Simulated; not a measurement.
# HfC3O3, a composed functional: a self-consistent calculation at fixed positions

Program: an electronic-structure code (development build), plane waves with its own PAW datasets. The system is an isolated atom, molecule or cluster in a periodic box.

## Input

Lengths are in Å, energies in eV and positions fractional. Keys for the starting density, mixing and convergence are left out.

```yaml
crystal:
  lattice:
    - [16.469691, 0.0, 0.0]
    - [0.0, 16.09248, 0.0]
    - [0.0, 0.0, 15.56752]
  atoms:
    - { symbol: Hf, position: [0.544531588, 0.472999799, 0.539047202] }
    - { symbol: C, position: [0.604513687, 0.397111375, 0.429411352] }
    - { symbol: O, position: [0.624443248, 0.359630502, 0.371757787] }
    - { symbol: C, position: [0.410849872, 0.433374499, 0.588264397] }
    - { symbol: O, position: [0.351393767, 0.415836928, 0.613303033] }
    - { symbol: C, position: [0.612962973, 0.585982211, 0.597728468] }
    - { symbol: O, position: [0.648606233, 0.640369498, 0.628242213] }
kpoints:
  mp_grid: { grid: [1, 1, 1], shift: [0.0, 0.0, 0.0] }
magnetization:
  spin_polarized: false
scf:
  occupations: { method: cold, width: 0.1751 }
  lower_state_search: "off"
hamiltonian:
  pseudopotentials: { kind: paw }
  xc: { exchange: r2scan, correlation: pbe }
basis:
  ecutwfc: 500
```

## Result

- Free energy: -18181.5414 eV per cell, -2597.3631 eV per atom (its zero depends on the PAW datasets)
- Energy extrapolated to zero smearing: -18181.5597 eV per cell
- Valence electrons: 56
- k-points at the start of the run: 1
- Spin: not polarised

Electrons near each atom are the smooth valence density's integral over a sphere (radii in Å: Hf 1.40, C 1.06, O 0.95). The spheres may overlap, only waves up to 11 Å⁻¹ are summed, and the values aren't ionic charges.

| Atom | Electrons |
|---|---|
| Hf 1 | 23.91 |
| C 2 | 4.90 |
| O 3 | 6.05 |
| C 4 | 5.09 |
| O 5 | 6.13 |
| C 6 | 4.76 |
| O 7 | 6.00 |

Long-wave Fourier components of the smooth valence density, as its integral over the cell times exp(-iG·r), in electrons:

| h k l | d, Å | Re | Im |
|---|---|---|---|
| 1 0 0 | 16.470 | -45.1 | 14.2 |
| 0 1 0 | 16.093 | -47.8 | -9.20 |
| 0 0 1 | 15.568 | -47.4 | 12.7 |
| 1 1 0 | 11.510 | 37.0 | -2.56 |
| 1 -1 0 | 11.510 | 41.9 | -18.5 |
| 1 0 1 | 11.313 | 40.7 | -21.4 |
| 1 0 -1 | 11.313 | 37.5 | -2.07 |
| 0 1 1 | 11.189 | 36.3 | -3.58 |
| 0 1 -1 | 11.189 | 46.3 | 19.8 |
| 1 1 1 | 9.255 | -31.4 | 3.25 |
| 1 1 -1 | 9.255 | -35.1 | 0.90 |
| 1 -1 1 | 9.255 | -40.6 | 33.3 |
| 1 -1 -1 | 9.255 | -31.8 | -0.99 |
| 2 0 0 | 8.235 | 20.2 | -22.6 |

This state isn't known to be the ground state.
